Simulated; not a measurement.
# Rh5Dy, r2SCAN: a self-consistent calculation at fixed positions

Program: an electronic-structure code (development build), plane waves with its own PAW datasets. The cell is disordered. It was generated, and needn't be a real material.

## Input

Lengths are in Å, energies in eV and positions fractional. Keys for the starting density, mixing and convergence are left out.

```yaml
crystal:
  lattice:
    - [4.206519, 0.603433, -0.398762]
    - [0.135852, 4.356774, 0.476964]
    - [0.354325, -0.890166, 5.527598]
  atoms:
    - { symbol: Rh, position: [0.544472, 0.596578, 0.966542] }
    - { symbol: Rh, position: [0.863122, 0.725722, 0.615698] }
    - { symbol: Dy, position: [0.310491, 0.127996, 0.718019] }
    - { symbol: Rh, position: [0.983209, 0.888209, 0.053896] }
    - { symbol: Rh, position: [0.346507, 0.652736, 0.377053] }
    - { symbol: Rh, position: [0.792641, 0.223298, 0.401229] }
kpoints:
  mp_grid: { grid: [4, 4, 3], shift: [0.5, 0.0, 0.0] }
magnetization:
  spin_polarized: false
scf:
  occupations: { method: cold, width: 0.0571 }
  lower_state_search: standard
hamiltonian:
  pseudopotentials: { kind: paw }
  xc: r2scan
basis:
  ecutwfc: 500
```

## Result

- Free energy: -42688.5556 eV per cell, -7114.7593 eV per atom (its zero depends on the PAW datasets)
- Energy extrapolated to zero smearing: -42688.5560 eV per cell
- Valence electrons: 105
- k-points at the start of the run: 24
- Spin: not polarised

Electrons near each atom are the smooth valence density's integral over a sphere (radii in Å: Rh 1.40, Dy 1.40). The spheres may overlap, only waves up to 11 Å⁻¹ are summed, and the values aren't ionic charges.

| Atom | Electrons |
|---|---|
| Rh 1 | 16.42 |
| Rh 2 | 16.61 |
| Dy 3 | 18.12 |
| Rh 4 | 16.45 |
| Rh 5 | 16.52 |
| Rh 6 | 16.44 |

Long-wave Fourier components of the smooth valence density, as its integral over the cell times exp(-iG·r), in electrons:

| h k l | d, Å | Re | Im |
|---|---|---|---|
| 0 0 1 | 5.598 | -8.67 | 5.84 |
| 0 1 0 | 4.324 | 2.52 | 16.2 |
| 1 0 0 | 4.208 | -0.67 | 2.73 |
| 0 1 -1 | 3.491 | -1.35 | 2.96 |
| 1 0 -1 | 3.439 | -8.62 | 1.19 |
| 0 1 1 | 3.357 | 4.60 | 16.2 |
| 1 0 1 | 3.293 | 3.58 | -5.22 |
| 1 1 0 | 3.288 | 16.0 | -0.74 |
| 1 1 -1 | 2.921 | 1.76 | 28.1 |
| 1 -1 0 | 2.802 | 16.7 | -7.22 |
| 0 0 2 | 2.799 | 10.8 | 2.69 |
| 1 1 1 | 2.757 | 10.3 | -32.8 |
| 1 -1 -1 | 2.509 | -1.08 | -18.5 |
| 1 -1 1 | 2.502 | 38.9 | 10.4 |

This state isn't known to be the ground state.
